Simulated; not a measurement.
# B3C2Y2, r2SCAN: a self-consistent calculation at fixed positions

Program: an electronic-structure code (development build), plane waves with its own PAW datasets. The cell is strained, with displaced atoms. It was generated, and needn't be a real material.

## Input

Lengths are in Å, energies in eV and positions fractional. Keys for the starting density, mixing and convergence are left out.

```yaml
crystal:
  lattice:
    - [3.382583, -0.000855, 0.000123]
    - [1.693019, -6.839502, 0.00206]
    - [-0.000131, 0.001054, -3.608537]
  atoms:
    - { symbol: B, position: [0.991084, 0.993487, 0.018486] }
    - { symbol: C, position: [0.106065, 0.798674, 0.98029] }
    - { symbol: C, position: [0.893568, 0.218462, 0.970947] }
    - { symbol: B, position: [0.230527, 0.559929, 0.001885] }
    - { symbol: B, position: [0.774916, 0.428731, 0.978656] }
    - { symbol: "Y", position: [0.353452, 0.260483, 0.495515] }
    - { symbol: "Y", position: [0.65358, 0.730005, 0.525286] }
kpoints:
  mp_grid: { grid: [6, 3, 5], shift: [0.0, 0.5, 0.5] }
magnetization:
  spin_polarized: false
scf:
  occupations: { method: fermi_dirac }
  lower_state_search: "off"
hamiltonian:
  pseudopotentials: { kind: paw }
  xc: r2scan
basis:
  ecutwfc: 500
```

## Result

- Free energy: -8696.0114 eV per cell, -1242.2873 eV per atom (its zero depends on the PAW datasets)
- Energy extrapolated to zero smearing: -8695.9830 eV per cell
- Valence electrons: 39
- k-points at the start of the run: 46
- Spin: not polarised

Electrons near each atom are the smooth valence density's integral over a sphere (radii in Å: B 1.15, C 1.06, Y 1.40). The spheres may overlap, only waves up to 11 Å⁻¹ are summed, and the values aren't ionic charges.

| Atom | Electrons |
|---|---|
| B 1 | 3.73 |
| C 2 | 4.38 |
| C 3 | 4.33 |
| B 4 | 3.14 |
| B 5 | 3.49 |
| Y 6 | 9.08 |
| Y 7 | 9.07 |

Long-wave Fourier components of the smooth valence density, as its integral over the cell times exp(-iG·r), in electrons:

| h k l | d, Å | Re | Im |
|---|---|---|---|
| 0 1 0 | 6.839 | -2.22 | -0.22 |
| 0 0 1 | 3.608 | -1.71 | 1.76 |
| 0 2 0 | 3.420 | -12.8 | 0.14 |
| 1 1 0 | 3.284 | -2.03 | -0.11 |
| 1 0 0 | 3.283 | -0.58 | 0.21 |
| 0 1 -1 | 3.192 | 1.97 | 0.27 |
| 0 1 1 | 3.191 | 0.39 | -0.23 |
| 1 2 0 | 2.717 | 4.86 | 0.54 |
| 1 -1 0 | 2.716 | 6.29 | -0.46 |
| 0 2 -1 | 2.483 | 6.87 | 2.18 |
| 0 2 1 | 2.481 | 7.04 | 0.00 |
| 1 1 -1 | 2.429 | 9.49 | -0.10 |
| 1 0 1 | 2.429 | 7.84 | 0.09 |
| 1 1 1 | 2.429 | 11.0 | -0.05 |

This state isn't known to be the ground state.
